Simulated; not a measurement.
# Bi2Na6, r2SCAN: a self-consistent calculation at fixed positions

Program: an electronic-structure code (development build), plane waves with its own PAW datasets. The cell matches entry 1010291 of the Crystallography Open Database, at 1.026 times its volume per atom.

## Input

Lengths are in Å, energies in eV and positions fractional. Keys for the starting density, mixing and convergence are left out.

```yaml
crystal:
  lattice:
    - [5.49559983, 0.0, 0.0]
    - [-2.74779991, 4.75933269, 0.0]
    - [0.0, 0.0, 9.73935689]
  atoms:
    - { symbol: Bi, position: [0.3333, 0.6667, 0.25] }
    - { symbol: Bi, position: [0.6666, 0.3333, 0.75] }
    - { symbol: Na, position: [0.0, 0.0, 0.25] }
    - { symbol: Na, position: [0.0, 0.0, 0.75] }
    - { symbol: Na, position: [0.3333, 0.6667, 0.583] }
    - { symbol: Na, position: [0.6666, 0.3333, 0.083] }
    - { symbol: Na, position: [0.3333, 0.6667, 0.917] }
    - { symbol: Na, position: [0.6667, 0.3334, 0.417] }
kpoints:
  mp_grid: { grid: [4, 4, 2], shift: [0.0, 0.0, 0.0] }
magnetization:
  spin_polarized: false
scf:
  occupations: { method: fermi_dirac }
  lower_state_search: "off"
hamiltonian:
  pseudopotentials: { kind: paw }
  xc: r2scan
basis:
  ecutwfc: 500
```

## Result

- Free energy: -33757.8195 eV per cell, -4219.7274 eV per atom (its zero depends on the PAW datasets)
- Energy extrapolated to zero smearing: -33757.8093 eV per cell
- Valence electrons: 84
- k-points at the start of the run: 20
- Spin: not polarised

Electrons near each atom are the smooth valence density's integral over a sphere (radii in Å: Bi 1.40, Na 1.40). The spheres may overlap, only waves up to 11 Å⁻¹ are summed, and the values aren't ionic charges.

| Atom | Electrons |
|---|---|
| Bi 1 | 12.94 |
| Bi 2 | 12.94 |
| Na 3 | 8.25 |
| Na 4 | 8.25 |
| Na 5 | 8.21 |
| Na 6 | 8.21 |
| Na 7 | 8.21 |
| Na 8 | 8.21 |

Long-wave Fourier components of the smooth valence density, as its integral over the cell times exp(-iG·r), in electrons:

| h k l | d, Å | Re | Im |
|---|---|---|---|
| 0 0 2 | 4.870 | -23.4 | 0.00 |
| 0 1 0 | 4.759 | -11.6 | 0.00 |
| 1 0 0 | 4.759 | -11.6 | -0.01 |
| 1 -1 0 | 4.759 | -11.6 | -0.01 |
| 0 1 1 | 4.276 | 5.90 | 0.00 |
| 0 1 -1 | 4.276 | -5.90 | 0.00 |
| 1 0 1 | 4.276 | -5.90 | -0.01 |
| 1 0 -1 | 4.276 | 5.89 | 0.00 |
| 1 -1 1 | 4.276 | 5.90 | 0.00 |
| 1 -1 -1 | 4.276 | -5.90 | 0.00 |
| 0 1 2 | 3.404 | -12.0 | 0.00 |
| 0 1 -2 | 3.404 | -12.0 | 0.00 |
| 1 0 2 | 3.404 | -12.0 | 0.00 |
| 1 0 -2 | 3.404 | -12.0 | 0.00 |

This state isn't known to be the ground state.
